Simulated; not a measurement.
# Li2S, PBE: a self-consistent calculation at fixed positions

Program: an electronic-structure code (development build), plane waves with its own PAW datasets. The cell is a known structure type with other elements put in, then strained and with its atoms displaced. It was generated, and needn't be a real material.

## Input

Lengths are in Å, energies in eV and positions fractional. Keys for the starting density, mixing and convergence are left out.

```yaml
crystal:
  lattice:
    - [-0.019636, 2.913188, 2.939449]
    - [2.836055, 0.00107, 2.918743]
    - [2.842958, 2.899385, -0.005833]
  atoms:
    - { symbol: Li, position: [0.136098, 0.277381, 0.330716] }
    - { symbol: Li, position: [0.812458, 0.759726, 0.739166] }
    - { symbol: S, position: [0.035147, 0.980552, 0.925932] }
kpoints:
  mp_grid: { grid: [5, 5, 5], shift: [0.5, 0.5, 0.5] }
magnetization:
  spin_polarized: false
scf:
  occupations: { method: fermi_dirac }
  lower_state_search: "off"
hamiltonian:
  pseudopotentials: { kind: paw }
  xc: pbe
basis:
  ecutwfc: 420
```

## Result

- Free energy: -1314.7287 eV per cell, -438.2429 eV per atom (its zero depends on the PAW datasets)
- Energy extrapolated to zero smearing: -1314.7287 eV per cell
- Valence electrons: 12
- k-points at the start of the run: 63
- Spin: not polarised

Electrons near each atom are the smooth valence density's integral over a sphere (radii in Å: Li 1.40, S 1.32). The spheres may overlap, only waves up to 11 Å⁻¹ are summed, and the values aren't ionic charges.

| Atom | Electrons |
|---|---|
| Li 1 | 3.14 |
| Li 2 | 3.01 |
| S 3 | 5.45 |

Long-wave Fourier components of the smooth valence density, as its integral over the cell times exp(-iG·r), in electrons:

| h k l | d, Å | Re | Im |
|---|---|---|---|
| 1 0 0 | 3.364 | 5.23 | -0.39 |
| 0 0 1 | 3.343 | 1.79 | 1.76 |
| 1 1 1 | 3.333 | 2.19 | 1.36 |
| 0 1 0 | 3.332 | 2.99 | 0.42 |
| 1 1 0 | 2.932 | -0.61 | -0.40 |
| 1 0 1 | 2.906 | -1.04 | 0.87 |
| 0 1 1 | 2.849 | -1.18 | 2.52 |
| 2 1 1 | 2.069 | 3.08 | 0.15 |
| 0 1 -1 | 2.059 | 3.69 | -0.01 |
| 1 0 -1 | 2.053 | 2.55 | 0.19 |
| 1 -1 0 | 2.039 | 3.23 | 0.41 |
| 1 2 1 | 2.034 | 3.55 | -0.46 |
| 1 1 2 | 2.030 | 3.24 | -0.56 |
| 2 1 0 | 1.770 | -2.07 | -0.59 |

This state isn't known to be the ground state.
